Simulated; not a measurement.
# C3Cl2O2, a composed functional: a self-consistent calculation at fixed positions

Program: an electronic-structure code (development build), plane waves with its own PAW datasets. The system is an isolated atom, molecule or cluster in a periodic box.

## Input

Lengths are in Å, energies in eV and positions fractional. Keys for the starting density, mixing and convergence are left out.

```yaml
crystal:
  lattice:
    - [16.183563, 0.0, 0.0]
    - [0.0, 16.183563, 0.0]
    - [0.0, 0.0, 16.183563]
  atoms:
    - { symbol: C, position: [0.5, 0.5, 0.5] }
    - { symbol: Cl, position: [0.603490257, 0.5, 0.5] }
    - { symbol: Cl, position: [0.5, 0.603490257, 0.5] }
    - { symbol: C, position: [0.407192564, 0.5, 0.5] }
    - { symbol: O, position: [0.336132812, 0.5, 0.5] }
    - { symbol: C, position: [0.5, 0.407192564, 0.5] }
    - { symbol: O, position: [0.5, 0.336132812, 0.5] }
kpoints:
  mp_grid: { grid: [1, 1, 1], shift: [0.0, 0.0, 0.0] }
magnetization:
  spin_polarized: false
scf:
  occupations: { method: fermi_dirac }
  lower_state_search: "off"
hamiltonian:
  pseudopotentials: { kind: paw }
  xc:
    exchange: { pbe: { weight: 1.0, kappa: 0.766, mu: 0.18 } }
    correlation: lda
basis:
  ecutwfc: 420
```

## Result

- Free energy: -4075.2039 eV per cell, -582.1720 eV per atom (its zero depends on the PAW datasets)
- Energy extrapolated to zero smearing: -4075.2039 eV per cell
- Valence electrons: 38
- k-points at the start of the run: 1
- Spin: not polarised

Electrons near each atom are the smooth valence density's integral over a sphere (radii in Å: C 1.06, Cl 1.28, O 0.95). The spheres may overlap, only waves up to 11 Å⁻¹ are summed, and the values aren't ionic charges.

| Atom | Electrons |
|---|---|
| C 1 | 4.80 |
| Cl 2 | 6.60 |
| Cl 3 | 6.60 |
| C 4 | 5.08 |
| O 5 | 5.98 |
| C 6 | 5.08 |
| O 7 | 5.98 |

Long-wave Fourier components of the smooth valence density, as its integral over the cell times exp(-iG·r), in electrons:

| h k l | d, Å | Re | Im |
|---|---|---|---|
| 0 0 1 | 16.184 | -37.2 | 0.00 |
| 0 1 0 | 16.184 | -32.3 | -3.03 |
| 1 0 0 | 16.184 | -32.3 | -3.03 |
| 0 1 1 | 11.444 | 31.6 | 3.03 |
| 0 1 -1 | 11.444 | 31.6 | 3.03 |
| 1 0 1 | 11.444 | 31.6 | 3.03 |
| 1 0 -1 | 11.444 | 31.6 | 3.03 |
| 1 1 0 | 11.444 | 26.8 | 6.06 |
| 1 -1 0 | 11.444 | 26.7 | 0.00 |
| 1 1 1 | 9.344 | -26.2 | -6.06 |
| 1 1 -1 | 9.344 | -26.2 | -6.06 |
| 1 -1 1 | 9.344 | -26.2 | 0.00 |
| 1 -1 -1 | 9.344 | -26.2 | 0.00 |
| 0 0 2 | 8.092 | 35.1 | 0.00 |

This state isn't known to be the ground state.
